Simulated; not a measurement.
# Co6B4U2, PBE: a self-consistent calculation at fixed positions

Program: an electronic-structure code (development build), plane waves with its own PAW datasets. The cell matches entry 1510626 of the Crystallography Open Database, at 1.030 times its volume per atom.

## Input

Lengths are in Å, energies in eV and positions fractional. Keys for the starting density, mixing and convergence are left out.

```yaml
crystal:
  lattice:
    - [5.00426822, 0.0, 3.10191929]
    - [-2.50213411, 4.33382149, 0.0]
    - [5.00426822, 0.0, -3.10191929]
  atoms:
    - { symbol: Co, position: [0.0, 0.0, 0.5], spin: 3.0 }
    - { symbol: Co, position: [0.5, 0.0, 0.0], spin: 3.0 }
    - { symbol: Co, position: [0.0, 0.5, 0.5], spin: 3.0 }
    - { symbol: Co, position: [0.5, 0.5, 0.0], spin: 3.0 }
    - { symbol: Co, position: [0.25, 0.5, 0.75], spin: 3.0 }
    - { symbol: Co, position: [0.75, 0.5, 0.25], spin: 3.0 }
    - { symbol: B, position: [0.16665, 0.6667, 0.16665] }
    - { symbol: B, position: [0.66665, 0.6667, 0.66665] }
    - { symbol: B, position: [0.3333, 0.3333, 0.3333] }
    - { symbol: B, position: [0.8333, 0.3333, 0.8333] }
    - { symbol: U, position: [0.0, 0.0, 0.0], spin: -2.0 }
    - { symbol: U, position: [0.5, 0.0, 0.5], spin: -2.0 }
  symmetry: { detect: false, time_reversal: true }
kpoints:
  mp_grid: { grid: [4, 4, 4], shift: [0.0, 0.0, 0.0] }
magnetization:
  spin_polarized: true
scf:
  occupations: { method: fermi_dirac }
  lower_state_search: "off"
hamiltonian:
  pseudopotentials: { kind: paw }
  xc: pbe
basis:
  ecutwfc: 420
```

## Result

- Free energy: -59566.8685 eV per cell, -4963.9057 eV per atom (its zero depends on the PAW datasets)
- Energy extrapolated to zero smearing: -59566.6642 eV per cell
- Valence electrons: 142
- k-points at the start of the run: 36
- Spin: collinear
- Total spin moment of the cell: about -2.7 μB

Electrons near each atom are the smooth valence density's integral over a sphere (radii in Å: Co 1.39, B 1.15, U 1.40). The spheres may overlap, only waves up to 11 Å⁻¹ are summed, and the values aren't ionic charges. The spin moments are the program's own, from other spheres that don't overlap.

| Atom | Electrons | Spin moment, μB |
|---|---|---|
| Co 1 | 17.36 | 0.08 |
| Co 2 | 17.36 | 0.08 |
| Co 3 | 17.36 | 0.08 |
| Co 4 | 17.36 | 0.08 |
| Co 5 | 17.36 | 0.08 |
| Co 6 | 17.36 | 0.08 |
| B 7 | 2.95 | 0.00 |
| B 8 | 2.95 | 0.00 |
| B 9 | 2.95 | 0.00 |
| B 10 | 2.95 | 0.00 |
| U 11 | 10.94 | -1.33 |
| U 12 | 10.94 | -1.34 |

Long-wave Fourier components of the smooth valence density, as the integral over the cell of the density times exp(-iG·r), in electrons:

| h k l | d, Å | Re | Im |
|---|---|---|---|
| 1 0 1 | 4.334 | -15.9 | 0.00 |
| 1 -1 1 | 4.334 | -15.9 | 0.00 |
| 0 1 0 | 4.334 | -15.9 | 0.00 |
| 1 0 -1 | 3.102 | -59.7 | 0.00 |
| 0 0 2 | 2.522 | 28.4 | 0.00 |
| 0 1 -2 | 2.522 | 28.4 | 0.00 |
| 2 0 0 | 2.522 | 28.4 | 0.00 |
| 2 -1 0 | 2.522 | 28.4 | 0.00 |
| 1 1 -1 | 2.522 | 28.4 | 0.00 |
| 1 -1 -1 | 2.522 | 28.4 | 0.00 |
| 2 -1 2 | 2.502 | -11.4 | 0.00 |
| 1 1 1 | 2.502 | -11.4 | 0.00 |
| 1 -2 1 | 2.502 | -11.4 | 0.00 |
| 2 0 2 | 2.167 | 65.0 | 0.00 |

This state isn't known to be the ground state. An open f shell has many self-consistent states, and a run often ends in a higher one.
